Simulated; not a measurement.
# VF3, PBE +U: a self-consistent calculation at fixed positions

Program: an electronic-structure code (development build), plane waves with its own PAW datasets. The cell is a known structure type with other elements put in, at an estimated volume. It was generated, and needn't be a real material.

## Input

Lengths are in Å, energies in eV and positions fractional. Keys for the starting density, mixing and convergence are left out.

```yaml
crystal:
  lattice:
    - [3.93704741, 0.0, 0.0]
    - [0.0, 3.93704741, 0.0]
    - [0.0, 0.0, 3.93704741]
  atoms:
    - { symbol: V, position: [0.0, 0.0, 0.0], spin: 2.0 }
    - { symbol: F, position: [0.5, 0.0, 0.0] }
    - { symbol: F, position: [0.0, 0.5, 0.0] }
    - { symbol: F, position: [0.0, 0.0, 0.5] }
kpoints:
  mp_grid: { grid: [5, 5, 5], shift: [0.5, 0.5, 0.5] }
magnetization:
  spin_polarized: true
scf:
  occupations: { method: fermi_dirac }
hamiltonian:
  pseudopotentials: { kind: paw }
  xc: pbe
  hubbard:
    projectors: all-electron-ortho-atomic
    sites: [{ species: V, l: d, u_eff: 6.23 }]
basis:
  ecutwfc: 420
```

## Result

- Free energy: -5337.6581 eV per cell, -1334.4145 eV per atom (its zero depends on the PAW datasets)
- Energy extrapolated to zero smearing: -5337.6581 eV per cell
- Valence electrons: 34
- k-points at the start of the run: 63 (the crystal's symmetry wasn't imposed)
- Spin: collinear
- Total spin moment of the cell: about 2.0 μB

Electrons near each atom are the smooth valence density's integral over a sphere (radii in Å: V 1.40, F 0.96). The spheres may overlap, only waves up to 11 Å⁻¹ are summed, and the values aren't ionic charges. The spin moments are the program's own, from other spheres that don't overlap.

| Atom | Electrons | Spin moment, μB |
|---|---|---|
| V 1 | 12.46 | 1.57 |
| F 2 | 6.77 | 0.01 |
| F 3 | 6.77 | 0.01 |
| F 4 | 6.77 | 0.01 |

Eigenvalues of the Hubbard occupation matrices (spin up; spin down):

- V 1 3d: 0.09 0.17 0.17 0.99 0.99; 0.05 0.05 0.07 0.15 0.15

Long-wave Fourier components of the smooth valence density, as the integral over the cell of the density times exp(-iG·r), in electrons:

| h k l | d, Å | Re | Im |
|---|---|---|---|
| 0 0 1 | 3.937 | 15.5 | 0.00 |
| 0 1 0 | 3.937 | 15.5 | 0.00 |
| 1 0 0 | 3.937 | 15.5 | 0.00 |
| 0 1 1 | 2.784 | 2.44 | 0.00 |
| 0 1 -1 | 2.784 | 2.34 | 0.00 |
| 1 0 1 | 2.784 | 2.44 | 0.00 |
| 1 0 -1 | 2.784 | 2.34 | 0.00 |
| 1 1 0 | 2.784 | 2.44 | 0.00 |
| 1 -1 0 | 2.784 | 2.34 | 0.00 |
| 1 1 1 | 2.273 | -7.03 | 0.00 |
| 1 1 -1 | 2.273 | -7.10 | 0.00 |
| 1 -1 1 | 2.273 | -7.10 | 0.00 |
| 1 -1 -1 | 2.273 | -7.10 | 0.00 |
| 0 0 2 | 1.968 | 17.4 | 0.00 |

This state isn't known to be the ground state.
